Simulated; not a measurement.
# InNHo3, PBE: a self-consistent calculation at fixed positions

Program: an electronic-structure code (development build), plane waves with its own PAW datasets. The cell is strained, with displaced atoms. It was generated, and needn't be a real material.

## Input

Lengths are in Å, energies in eV and positions fractional. Keys for the starting density, mixing and convergence are left out.

```yaml
crystal:
  lattice:
    - [4.650084, 0.140446, -0.06364]
    - [0.140446, 4.705993, 0.112406]
    - [-0.06364, 0.112406, 5.080552]
  atoms:
    - { symbol: In, position: [0.964953, 0.964039, 0.958891] }
    - { symbol: "N", position: [0.475961, 0.518662, 0.48372] }
    - { symbol: Ho, position: [0.547259, 0.511496, 0.041256] }
    - { symbol: Ho, position: [0.982515, 0.44253, 0.463252] }
    - { symbol: Ho, position: [0.495988, 0.947862, 0.484997] }
kpoints:
  mp_grid: { grid: [4, 4, 4], shift: [0.5, 0.0, 0.5] }
magnetization:
  spin_polarized: false
scf:
  occupations: { method: fermi_dirac }
  lower_state_search: "off"
hamiltonian:
  pseudopotentials: { kind: paw }
  xc: pbe
basis:
  ecutwfc: 420
```

## Result

- Free energy: -39936.0271 eV per cell, -7987.2054 eV per atom (its zero depends on the PAW datasets)
- Energy extrapolated to zero smearing: -39935.0998 eV per cell
- Valence electrons: 81
- k-points at the start of the run: 32
- Spin: not polarised

Electrons near each atom are the smooth valence density's integral over a sphere (radii in Å: In 1.40, N 1.02, Ho 1.40). The spheres may overlap, only waves up to 11 Å⁻¹ are summed, and the values aren't ionic charges.

| Atom | Electrons |
|---|---|
| In 1 | 11.57 |
| N 2 | 4.93 |
| Ho 3 | 19.10 |
| Ho 4 | 19.10 |
| Ho 5 | 19.26 |

Long-wave Fourier components of the smooth valence density, as the integral over the cell of the density times exp(-iG·r), in electrons:

| h k l | d, Å | Re | Im |
|---|---|---|---|
| 0 0 1 | 5.075 | -11.8 | -7.96 |
| 0 1 0 | 4.696 | -11.2 | 3.56 |
| 1 0 0 | 4.643 | -10.8 | 8.02 |
| 0 1 1 | 3.531 | -3.83 | 11.1 |
| 1 0 -1 | 3.475 | -2.36 | 1.18 |
| 1 1 0 | 3.407 | -1.79 | -13.3 |
| 1 0 1 | 3.378 | -0.52 | 9.41 |
| 0 1 -1 | 3.368 | -2.04 | -5.37 |
| 1 -1 0 | 3.205 | -1.89 | 5.53 |
| 1 1 1 | 2.846 | 34.5 | 10.6 |
| 1 1 -1 | 2.811 | 41.7 | 6.56 |
| 1 -1 -1 | 2.776 | 39.6 | -12.8 |
| 1 -1 1 | 2.649 | 39.0 | -8.06 |
| 0 0 2 | 2.537 | 41.3 | 5.45 |

This state isn't known to be the ground state. Spin polarisation was switched off, and a magnetic state may lie much lower.
